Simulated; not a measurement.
# V4O6, PBE +U: a self-consistent calculation at fixed positions

Program: an electronic-structure code (development build), plane waves with its own PAW datasets. The cell is a known structure type with other elements put in, at an estimated volume. It was generated, and needn't be a real material.

## Input

Lengths are in Å, energies in eV and positions fractional. Keys for the starting density, mixing and convergence are left out.

```yaml
crystal:
  lattice:
    - [2.360879, 4.089158, 0.0]
    - [-2.360879, 4.089158, 0.0]
    - [0.0, -2.726105, 4.297982]
  symmetry: { detect: false, time_reversal: true }
  atoms:
    - { symbol: V, position: [0.35221, 0.35221, 0.05663], spin: 2.0 }
    - { symbol: V, position: [0.14779, 0.14779, 0.44337], spin: 2.0 }
    - { symbol: V, position: [0.64779, 0.64779, 0.94337], spin: 2.0 }
    - { symbol: V, position: [0.85221, 0.85221, 0.55663], spin: 2.0 }
    - { symbol: O, position: [0.94376, 0.55624, 0.75] }
    - { symbol: O, position: [0.25, 0.94376, 0.75] }
    - { symbol: O, position: [0.55624, 0.25, 0.75] }
    - { symbol: O, position: [0.05624, 0.44376, 0.25] }
    - { symbol: O, position: [0.75, 0.05624, 0.25] }
    - { symbol: O, position: [0.44376, 0.75, 0.25] }
kpoints:
  mp_grid: { grid: [5, 5, 4], shift: [0.0, 0.0, 0.5] }
magnetization:
  spin_polarized: true
scf:
  occupations: { method: gaussian, width: 0.066 }
  lower_state_search: standard
hamiltonian:
  pseudopotentials: { kind: paw }
  xc: pbe
  hubbard:
    projectors: all-electron-ortho-atomic
    sites: [{ species: V, l: d, u_eff: 5.87 }, { species: O, l: p, u_eff: 0.0 }]
    v: [{ species: [V, O], l: [d, p], v: 1.42, r_cut: 2.208 }]
basis:
  ecutwfc: 420
```

## Result

- Free energy: -15047.3345 eV per cell, -1504.7335 eV per atom (its zero depends on the PAW datasets)
- Energy extrapolated to zero smearing: -15047.3345 eV per cell
- Valence electrons: 88
- k-points at the start of the run: 50
- Spin: collinear
- Total spin moment of the cell: about 0.0 μB

Electrons near each atom are the smooth valence density's integral over a sphere (radii in Å: V 1.40, O 0.95). The spheres may overlap, only waves up to 11 Å⁻¹ are summed, and the values aren't ionic charges. The spin moments are the program's own, from other spheres that don't overlap.

| Atom | Electrons | Spin moment, μB |
|---|---|---|
| V 1 | 14.03 | 1.37 |
| V 2 | 14.03 | -1.37 |
| V 3 | 14.03 | -1.37 |
| V 4 | 14.03 | 1.37 |
| O 5 | 5.99 | 0.00 |
| O 6 | 5.99 | 0.00 |
| O 7 | 5.99 | 0.00 |
| O 8 | 5.99 | 0.00 |
| O 9 | 5.99 | 0.00 |
| O 10 | 5.99 | 0.00 |

Long-wave Fourier components of the smooth valence density, as its integral over the cell times exp(-iG·r), in electrons:

| h k l | d, Å | Re | Im |
|---|---|---|---|
| 0 1 -1 | 3.453 | -13.3 | 0.00 |
| 1 0 -1 | 3.453 | -13.3 | 0.00 |
| 1 1 0 | 3.453 | -13.3 | 0.00 |
| 0 1 1 | 2.531 | -22.2 | 0.00 |
| 1 0 1 | 2.531 | -22.2 | 0.00 |
| 1 1 -2 | 2.531 | -22.2 | 0.00 |
| 1 -1 0 | 2.361 | 16.3 | 0.00 |
| 1 2 -1 | 2.361 | 16.3 | 0.00 |
| 2 1 -1 | 2.361 | 16.3 | 0.00 |
| 0 0 2 | 2.149 | -1.22 | 0.00 |
| 1 -1 1 | 2.069 | 16.3 | 0.00 |
| 1 -1 -1 | 2.069 | -16.3 | 0.00 |
| 1 2 0 | 2.069 | 16.3 | 0.00 |
| 2 1 0 | 2.069 | -16.3 | 0.00 |

This state isn't known to be the ground state.
